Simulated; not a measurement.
# Re4Co4B4, r2SCAN +U: a self-consistent calculation at fixed positions

Program: an electronic-structure code (development build), plane waves with its own PAW datasets. The cell matches entry 1511055 of the Crystallography Open Database, at 1.019 times its volume per atom.

## Input

Lengths are in Å, energies in eV and positions fractional. Keys for the starting density, mixing and convergence are left out.

```yaml
crystal:
  lattice:
    - [5.684052, 0.0, 0.0]
    - [0.0, 3.24156, 0.0]
    - [0.0, 0.0, 6.595835]
  atoms:
    - { symbol: Re, position: [0.021, 0.25, 0.18] }
    - { symbol: Re, position: [0.479, 0.75, 0.68] }
    - { symbol: Re, position: [0.521, 0.25, 0.32] }
    - { symbol: Re, position: [0.979, 0.75, 0.82] }
    - { symbol: Co, position: [0.142, 0.25, 0.561] }
    - { symbol: Co, position: [0.358, 0.75, 0.061] }
    - { symbol: Co, position: [0.642, 0.25, 0.939] }
    - { symbol: Co, position: [0.858, 0.75, 0.439] }
    - { symbol: B, position: [0.765, 0.25, 0.623] }
    - { symbol: B, position: [0.735, 0.75, 0.123] }
    - { symbol: B, position: [0.265, 0.25, 0.877] }
    - { symbol: B, position: [0.235, 0.75, 0.377] }
kpoints:
  mp_grid: { grid: [3, 6, 3], shift: [0.5, 0.0, 0.0] }
magnetization:
  spin_polarized: false
scf:
  occupations: { method: fermi_dirac }
  lower_state_search: "off"
hamiltonian:
  pseudopotentials: { kind: paw }
  xc: r2scan
  hubbard:
    projectors: all-electron-ortho-atomic
    sites:
      - { species: Co, l: d, u_eff: 1.06 }
      - { species: Re, l: d, u_eff: 1.89 }
basis:
  ecutwfc: 500
```

## Result

- Free energy: -64665.3754 eV per cell, -5388.7813 eV per atom (its zero depends on the PAW datasets)
- Energy extrapolated to zero smearing: -64665.2329 eV per cell
- Valence electrons: 140
- k-points at the start of the run: 16
- Spin: not polarised

Electrons near each atom are the smooth valence density's integral over a sphere (radii in Å: Re 1.40, Co 1.39, B 1.15). The spheres may overlap, only waves up to 11 Å⁻¹ are summed, and the values aren't ionic charges.

| Atom | Electrons |
|---|---|
| Re 1 | 13.92 |
| Re 2 | 13.92 |
| Re 3 | 13.92 |
| Re 4 | 13.92 |
| Co 5 | 17.72 |
| Co 6 | 17.72 |
| Co 7 | 17.72 |
| Co 8 | 17.72 |
| B 9 | 3.13 |
| B 10 | 3.13 |
| B 11 | 3.13 |
| B 12 | 3.13 |

Eigenvalues of the Hubbard occupation matrices (for one spin):

- Re 1 5d: 0.53 0.58 0.59 0.61 0.63
- Re 2 5d: 0.53 0.58 0.59 0.61 0.63
- Re 3 5d: 0.53 0.58 0.59 0.61 0.63
- Re 4 5d: 0.53 0.58 0.59 0.61 0.63
- Co 5 3d: 0.72 0.75 0.78 0.80 0.88
- Co 6 3d: 0.72 0.75 0.78 0.80 0.88
- Co 7 3d: 0.72 0.75 0.78 0.80 0.88
- Co 8 3d: 0.72 0.75 0.78 0.80 0.88

Long-wave Fourier components of the smooth valence density, as its integral over the cell times exp(-iG·r), in electrons:

| h k l | d, Å | Re | Im |
|---|---|---|---|
| 1 0 1 | 4.306 | -15.9 | 0.00 |
| 1 0 -1 | 4.306 | -15.9 | 0.00 |
| 0 0 2 | 3.298 | 15.4 | 0.00 |
| 0 1 1 | 2.909 | -6.52 | 0.00 |
| 0 1 -1 | 2.909 | 6.52 | 0.00 |
| 1 0 2 | 2.853 | -24.8 | 0.00 |
| 1 0 -2 | 2.853 | 24.8 | 0.00 |
| 2 0 0 | 2.842 | 14.5 | 0.00 |
| 2 0 1 | 2.610 | 10.1 | 0.00 |
| 2 0 -1 | 2.610 | -10.1 | 0.00 |
| 1 1 1 | 2.590 | 29.1 | 0.00 |
| 1 1 -1 | 2.590 | 29.1 | 0.00 |
| 1 -1 1 | 2.590 | -29.1 | 0.00 |
| 1 -1 -1 | 2.590 | -29.1 | 0.00 |

This state isn't known to be the ground state.
